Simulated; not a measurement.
# Li2S2O6, a composed functional: a self-consistent calculation at fixed positions

Program: an electronic-structure code (development build), plane waves with its own PAW datasets. The cell is a known structure type with other elements put in, then strained and with its atoms displaced. It was generated, and needn't be a real material.

## Input

Lengths are in Å, energies in eV and positions fractional. Keys for the starting density, mixing and convergence are left out.

```yaml
crystal:
  lattice:
    - [2.059679, -4.688437, 0.03374]
    - [0.002353, 2.84196, -4.280986]
    - [6.168328, -0.019861, -0.016445]
  atoms:
    - { symbol: Li, position: [0.038853, 0.013997, 0.974849] }
    - { symbol: Li, position: [0.048777, 0.572125, 0.485662] }
    - { symbol: S, position: [0.504278, 0.748657, 0.759423] }
    - { symbol: S, position: [0.48005, 0.235958, 0.294381] }
    - { symbol: O, position: [0.006476, 0.729434, 0.73803] }
    - { symbol: O, position: [0.492383, 0.234743, 0.773258] }
    - { symbol: O, position: [0.87929, 0.204843, 0.759057] }
    - { symbol: O, position: [0.996654, 0.287242, 0.279908] }
    - { symbol: O, position: [0.472095, 0.681629, 0.286375] }
    - { symbol: O, position: [0.998391, 0.748563, 0.241128] }
kpoints:
  mp_grid: { grid: [5, 4, 4], shift: [0.0, 0.5, 0.0] }
magnetization:
  spin_polarized: false
scf:
  occupations: { method: fermi_dirac, width: 0.0131 }
  lower_state_search: "off"
hamiltonian:
  pseudopotentials: { kind: paw }
  xc:
    exchange: { pbe: { weight: 1.0, kappa: 0.504, mu: 0.1997 } }
    correlation: pbe
basis:
  ecutwfc: 420
```

## Result

- Free energy: -5561.8322 eV per cell, -556.1832 eV per atom (its zero depends on the PAW datasets)
- Energy extrapolated to zero smearing: -5561.8286 eV per cell
- Valence electrons: 54
- k-points at the start of the run: 40
- Spin: not polarised

Electrons near each atom are the smooth valence density's integral over a sphere (radii in Å: Li 1.40, S 1.32, O 0.95). The spheres may overlap, only waves up to 11 Å⁻¹ are summed, and the values aren't ionic charges.

| Atom | Electrons |
|---|---|
| Li 1 | 3.61 |
| Li 2 | 4.89 |
| S 3 | 4.57 |
| S 4 | 4.52 |
| O 5 | 5.30 |
| O 6 | 5.26 |
| O 7 | 5.24 |
| O 8 | 5.22 |
| O 9 | 5.26 |
| O 10 | 5.26 |

Long-wave Fourier components of the smooth valence density, as its integral over the cell times exp(-iG·r), in electrons:

| h k l | d, Å | Re | Im |
|---|---|---|---|
| 0 0 1 | 5.438 | -2.26 | 0.44 |
| 1 -1 0 | 4.311 | -3.22 | -1.61 |
| 0 1 0 | 4.257 | -1.63 | 0.79 |
| 1 0 1 | 4.244 | -3.94 | -0.88 |
| 1 -1 1 | 3.899 | 7.35 | -4.06 |
| 0 1 1 | 3.889 | 7.62 | 3.40 |
| 1 0 0 | 3.879 | 6.11 | 0.72 |
| 1 -1 -1 | 3.022 | -0.43 | 1.11 |
| 0 1 -1 | 2.989 | 0.71 | -5.28 |
| 1 0 2 | 2.985 | 0.44 | -5.70 |
| 0 0 2 | 2.719 | -22.6 | 5.78 |
| 0 1 2 | 2.629 | 4.31 | -0.10 |
| 1 0 -1 | 2.626 | 3.08 | 1.50 |
| 1 -1 2 | 2.623 | -0.09 | 0.56 |

This state isn't known to be the ground state.
